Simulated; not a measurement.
# DyV2O8K3, a composed functional: a self-consistent calculation at fixed positions

Program: an electronic-structure code (development build), plane waves with its own PAW datasets. The cell is strained, with displaced atoms. It was generated, and needn't be a real material.

## Input

Lengths are in Å, energies in eV and positions fractional. Keys for the starting density, mixing and convergence are left out.

```yaml
crystal:
  lattice:
    - [6.01413761, -0.02884389, -0.01485864]
    - [-3.03204837, 5.17576367, 0.02435386]
    - [-0.01914659, 0.02518246, 7.68855535]
  atoms:
    - { symbol: Dy, position: [0.99689406, 0.0068548, 0.49931428] }
    - { symbol: V, position: [0.65980111, 0.32886874, 0.74706895] }
    - { symbol: V, position: [0.32987808, 0.66188472, 0.25248128] }
    - { symbol: O, position: [0.66692417, 0.33479214, 0.9606619] }
    - { symbol: O, position: [0.33500475, 0.66189689, 0.03677204] }
    - { symbol: O, position: [0.34389224, 0.17554814, 0.67516932] }
    - { symbol: O, position: [0.82400753, 0.17888041, 0.67541849] }
    - { symbol: O, position: [0.83011894, 0.65134633, 0.67526858] }
    - { symbol: O, position: [0.17485135, 0.34977012, 0.32199149] }
    - { symbol: O, position: [0.1824626, 0.83053155, 0.32503066] }
    - { symbol: O, position: [0.6504253, 0.82022046, 0.32382526] }
    - { symbol: K, position: [0.66855121, 0.33200585, 0.29223682] }
    - { symbol: K, position: [0.33332605, 0.6660485, 0.70165388] }
    - { symbol: K, position: [0.99930593, 0.99621087, 0.00058459] }
kpoints:
  mp_grid: { grid: [4, 4, 3], shift: [0.0, 0.0, 0.0] }
magnetization:
  spin_polarized: false
scf:
  occupations: { method: cold, width: 0.0844 }
  lower_state_search: standard
hamiltonian:
  pseudopotentials: { kind: paw }
  xc: { exchange: r2scan, correlation: pbesol }
basis:
  ecutwfc: 500
```

## Result

- Free energy: -25680.5218 eV per cell, -1834.3230 eV per atom (its zero depends on the PAW datasets)
- Energy extrapolated to zero smearing: -25680.5035 eV per cell
- Valence electrons: 121
- k-points at the start of the run: 26
- Spin: not polarised

Electrons near each atom are the smooth valence density's integral over a sphere (radii in Å: Dy 1.40, V 1.40, O 0.95, K 1.40). The spheres may overlap, only waves up to 11 Å⁻¹ are summed, and the values aren't ionic charges.

| Atom | Electrons |
|---|---|
| Dy 1 | 17.85 |
| V 2 | 14.82 |
| V 3 | 14.84 |
| O 4 | 5.75 |
| O 5 | 5.73 |
| O 6 | 5.78 |
| O 7 | 5.77 |
| O 8 | 5.75 |
| O 9 | 5.81 |
| O 10 | 5.75 |
| O 11 | 5.77 |
| K 12 | 7.85 |
| K 13 | 7.85 |
| K 14 | 7.79 |

Long-wave Fourier components of the smooth valence density, as its integral over the cell times exp(-iG·r), in electrons:

| h k l | d, Å | Re | Im |
|---|---|---|---|
| 0 0 1 | 7.688 | -19.4 | -0.15 |
| 1 -1 0 | 5.218 | 4.11 | 0.92 |
| 1 0 0 | 5.175 | 3.65 | -0.21 |
| 0 1 0 | 5.161 | 3.46 | -0.97 |
| 1 -1 -1 | 4.333 | -31.5 | -0.92 |
| 1 -1 1 | 4.303 | 4.85 | -1.12 |
| 0 1 1 | 4.298 | 4.07 | 0.82 |
| 1 0 -1 | 4.295 | 4.03 | 0.23 |
| 1 0 1 | 4.291 | -31.4 | -0.24 |
| 0 1 -1 | 4.272 | -31.6 | 0.32 |
| 0 0 2 | 3.844 | -17.7 | -0.35 |
| 1 -1 -2 | 3.106 | 23.8 | 0.75 |
| 0 1 2 | 3.093 | 25.3 | 0.52 |
| 1 0 -2 | 3.087 | 25.6 | 0.59 |

This state isn't known to be the ground state.
